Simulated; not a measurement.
# ThPb, PBE: a self-consistent calculation at fixed positions

Program: an electronic-structure code (development build), plane waves with its own PAW datasets. The cell matches entry 2310170 of the Crystallography Open Database, at 1.008 times its volume per atom.

## Input

Lengths are in Å, energies in eV and positions fractional. Keys for the starting density, mixing and convergence are left out.

```yaml
crystal:
  lattice:
    - [4.55763987, 0.0, 0.0]
    - [0.0, 4.55763987, 0.0]
    - [0.0, 0.0, 5.65969624]
  atoms:
    - { symbol: Th, position: [0.5, 0.5, 0.5] }
    - { symbol: Pb, position: [0.0, 0.0, 0.0] }
kpoints:
  mp_grid: { grid: [4, 4, 3], shift: [0.0, 0.0, 0.5] }
magnetization:
  spin_polarized: false
scf:
  occupations: { method: fermi_dirac }
hamiltonian:
  pseudopotentials: { kind: paw }
  xc: pbe
basis:
  ecutwfc: 420
```

## Result

- Free energy: -25137.4104 eV per cell, -12568.7052 eV per atom (its zero depends on the PAW datasets)
- Energy extrapolated to zero smearing: -25137.3223 eV per cell
- Valence electrons: 26
- k-points at the start of the run: 12
- Spin: not polarised

Electrons near each atom are the smooth valence density's integral over a sphere (radii in Å: Th 1.40, Pb 1.40). The spheres may overlap, only waves up to 11 Å⁻¹ are summed, and the values aren't ionic charges.

| Atom | Electrons |
|---|---|
| Th 1 | 8.29 |
| Pb 2 | 11.83 |

Long-wave Fourier components of the smooth valence density, as its integral over the cell times exp(-iG·r), in electrons:

| h k l | d, Å | Re | Im |
|---|---|---|---|
| 0 0 1 | 5.660 | 3.25 | 0.00 |
| 0 1 0 | 4.558 | 3.62 | 0.00 |
| 1 0 0 | 4.558 | 3.62 | 0.00 |
| 0 1 1 | 3.550 | 13.6 | 0.00 |
| 0 1 -1 | 3.550 | 13.6 | 0.00 |
| 1 0 1 | 3.550 | 13.6 | 0.00 |
| 1 0 -1 | 3.550 | 13.6 | 0.00 |
| 1 1 0 | 3.223 | 12.1 | 0.00 |
| 1 -1 0 | 3.223 | 12.1 | 0.00 |
| 0 0 2 | 2.830 | 10.4 | 0.00 |
| 1 1 1 | 2.800 | 3.59 | 0.00 |
| 1 1 -1 | 2.800 | 3.59 | 0.00 |
| 1 -1 1 | 2.800 | 3.59 | 0.00 |
| 1 -1 -1 | 2.800 | 3.59 | 0.00 |

This state isn't known to be the ground state.
